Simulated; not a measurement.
# Cl8Se2Rh2, r2SCAN: a self-consistent calculation at fixed positions

Program: an electronic-structure code (development build), plane waves with its own PAW datasets. The cell is a known structure type with other elements put in, at an estimated volume. It was generated, and needn't be a real material.

## Input

Lengths are in Å, energies in eV and positions fractional. Keys for the starting density, mixing and convergence are left out.

```yaml
crystal:
  lattice:
    - [3.483586, 5.216357, 0.0]
    - [3.483586, -5.216357, 0.0]
    - [0.0, 0.0, -8.185073]
  atoms:
    - { symbol: Cl, position: [0.718, 0.772, 0.75] }
    - { symbol: Cl, position: [0.282, 0.228, 0.25] }
    - { symbol: Cl, position: [0.772, 0.718, 0.25] }
    - { symbol: Cl, position: [0.228, 0.282, 0.75] }
    - { symbol: Cl, position: [0.243, 0.757, 0.978] }
    - { symbol: Cl, position: [0.757, 0.243, 0.478] }
    - { symbol: Cl, position: [0.757, 0.243, 0.022] }
    - { symbol: Cl, position: [0.243, 0.757, 0.522] }
    - { symbol: Se, position: [0.354, 0.646, 0.75] }
    - { symbol: Se, position: [0.646, 0.354, 0.25] }
    - { symbol: Rh, position: [0.0, 0.0, 0.0] }
    - { symbol: Rh, position: [0.0, 0.0, 0.5] }
kpoints:
  mp_grid: { grid: [3, 3, 3], shift: [0.5, 0.5, 0.0] }
magnetization:
  spin_polarized: false
scf:
  occupations: { method: fermi_dirac }
  lower_state_search: "off"
hamiltonian:
  pseudopotentials: { kind: paw }
  xc: r2scan
basis:
  ecutwfc: 500
```

## Result

- Free energy: -32450.5937 eV per cell, -2704.2161 eV per atom (its zero depends on the PAW datasets)
- Energy extrapolated to zero smearing: -32450.4589 eV per cell
- Valence electrons: 122
- k-points at the start of the run: 8
- Spin: not polarised

Electrons near each atom are the smooth valence density's integral over a sphere (radii in Å: Cl 1.28, Se 1.40, Rh 1.40). The spheres may overlap, only waves up to 11 Å⁻¹ are summed, and the values aren't ionic charges.

| Atom | Electrons |
|---|---|
| Cl 1 | 6.32 |
| Cl 2 | 6.32 |
| Cl 3 | 6.32 |
| Cl 4 | 6.32 |
| Cl 5 | 6.29 |
| Cl 6 | 6.29 |
| Cl 7 | 6.29 |
| Cl 8 | 6.29 |
| Se 9 | 15.52 |
| Se 10 | 15.52 |
| Rh 11 | 15.92 |
| Rh 12 | 15.92 |

Long-wave Fourier components of the smooth valence density, as its integral over the cell times exp(-iG·r), in electrons:

| h k l | d, Å | Re | Im |
|---|---|---|---|
| 0 1 0 | 5.794 | 13.0 | 0.00 |
| 1 0 0 | 5.794 | 13.0 | 0.00 |
| 1 -1 0 | 5.216 | 20.3 | 0.00 |
| 0 1 1 | 4.729 | -23.9 | 0.00 |
| 0 1 -1 | 4.729 | 23.9 | 0.00 |
| 1 0 1 | 4.729 | 23.9 | 0.00 |
| 1 0 -1 | 4.729 | -23.9 | 0.00 |
| 1 -1 1 | 4.399 | -31.2 | 0.00 |
| 1 -1 -1 | 4.399 | 31.2 | 0.00 |
| 0 0 2 | 4.093 | 0.72 | 0.00 |
| 1 1 0 | 3.484 | 47.2 | 0.00 |
| 0 1 2 | 3.343 | 38.3 | 0.00 |
| 0 1 -2 | 3.343 | 38.3 | 0.00 |
| 1 0 2 | 3.343 | 38.3 | 0.00 |

This state isn't known to be the ground state.
